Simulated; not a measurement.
# GaNb4S8, r2SCAN: a self-consistent calculation at fixed positions

Program: an electronic-structure code (development build), plane waves with its own PAW datasets. The cell is strained, with displaced atoms. It was generated, and needn't be a real material.

## Input

Lengths are in Å, energies in eV and positions fractional. Keys for the starting density, mixing and convergence are left out.

```yaml
crystal:
  lattice:
    - [0.016609, 5.043298, 5.029058]
    - [5.047259, -0.005288, 5.050955]
    - [5.03726, 5.055196, 0.004712]
  atoms:
    - { symbol: Ga, position: [0.050864, 0.92369, 0.056136] }
    - { symbol: Nb, position: [0.588793, 0.638741, 0.561393] }
    - { symbol: Nb, position: [0.241613, 0.540451, 0.594252] }
    - { symbol: Nb, position: [0.59439, 0.613764, 0.178543] }
    - { symbol: Nb, position: [0.6499, 0.159119, 0.610369] }
    - { symbol: S, position: [0.355389, 0.330441, 0.377085] }
    - { symbol: S, position: [0.884419, 0.402016, 0.357995] }
    - { symbol: S, position: [0.392404, 0.369087, 0.91692] }
    - { symbol: S, position: [0.358413, 0.923055, 0.389555] }
    - { symbol: S, position: [0.848156, 0.833568, 0.834119] }
    - { symbol: S, position: [0.351455, 0.842074, 0.892804] }
    - { symbol: S, position: [0.839739, 0.864597, 0.441728] }
    - { symbol: S, position: [0.85764, 0.399833, 0.822727] }
kpoints:
  mp_grid: { grid: [3, 3, 3], shift: [0.0, 0.0, 0.5] }
magnetization:
  spin_polarized: false
scf:
  occupations: { method: fermi_dirac }
  lower_state_search: "off"
hamiltonian:
  pseudopotentials: { kind: paw }
  xc: r2scan
basis:
  ecutwfc: 500
```

## Result

- Free energy: -29298.8413 eV per cell, -2253.7570 eV per atom (its zero depends on the PAW datasets)
- Energy extrapolated to zero smearing: -29298.7575 eV per cell
- Valence electrons: 113
- k-points at the start of the run: 14
- Spin: not polarised

Electrons near each atom are the smooth valence density's integral over a sphere (radii in Å: Ga 1.40, Nb 1.40, S 1.32). The spheres may overlap, only waves up to 11 Å⁻¹ are summed, and the values aren't ionic charges.

| Atom | Electrons |
|---|---|
| Ga 1 | 12.61 |
| Nb 2 | 11.85 |
| Nb 3 | 11.46 |
| Nb 4 | 11.34 |
| Nb 5 | 11.47 |
| S 6 | 5.43 |
| S 7 | 5.63 |
| S 8 | 5.35 |
| S 9 | 5.58 |
| S 10 | 5.53 |
| S 11 | 5.93 |
| S 12 | 5.52 |
| S 13 | 5.26 |

Long-wave Fourier components of the smooth valence density, as the integral over the cell of the density times exp(-iG·r), in electrons:

| h k l | d, Å | Re | Im |
|---|---|---|---|
| 0 1 0 | 5.835 | -10.4 | 14.7 |
| 1 1 1 | 5.827 | -7.59 | -9.01 |
| 0 0 1 | 5.820 | -13.6 | 5.18 |
| 1 0 0 | 5.802 | -13.3 | 6.44 |
| 1 0 1 | 5.052 | 14.1 | -6.73 |
| 1 1 0 | 5.038 | 15.6 | 0.73 |
| 0 1 1 | 5.034 | 17.6 | 3.88 |
| 0 1 -1 | 3.573 | 6.87 | 6.18 |
| 1 2 1 | 3.570 | 12.1 | 2.90 |
| 1 1 2 | 3.568 | 13.9 | -7.54 |
| 1 -1 0 | 3.563 | 12.2 | 0.44 |
| 2 1 1 | 3.561 | 13.3 | -12.8 |
| 1 0 -1 | 3.551 | 14.4 | -3.54 |
| 1 -1 1 | 3.048 | 3.44 | -23.4 |

This state isn't known to be the ground state.
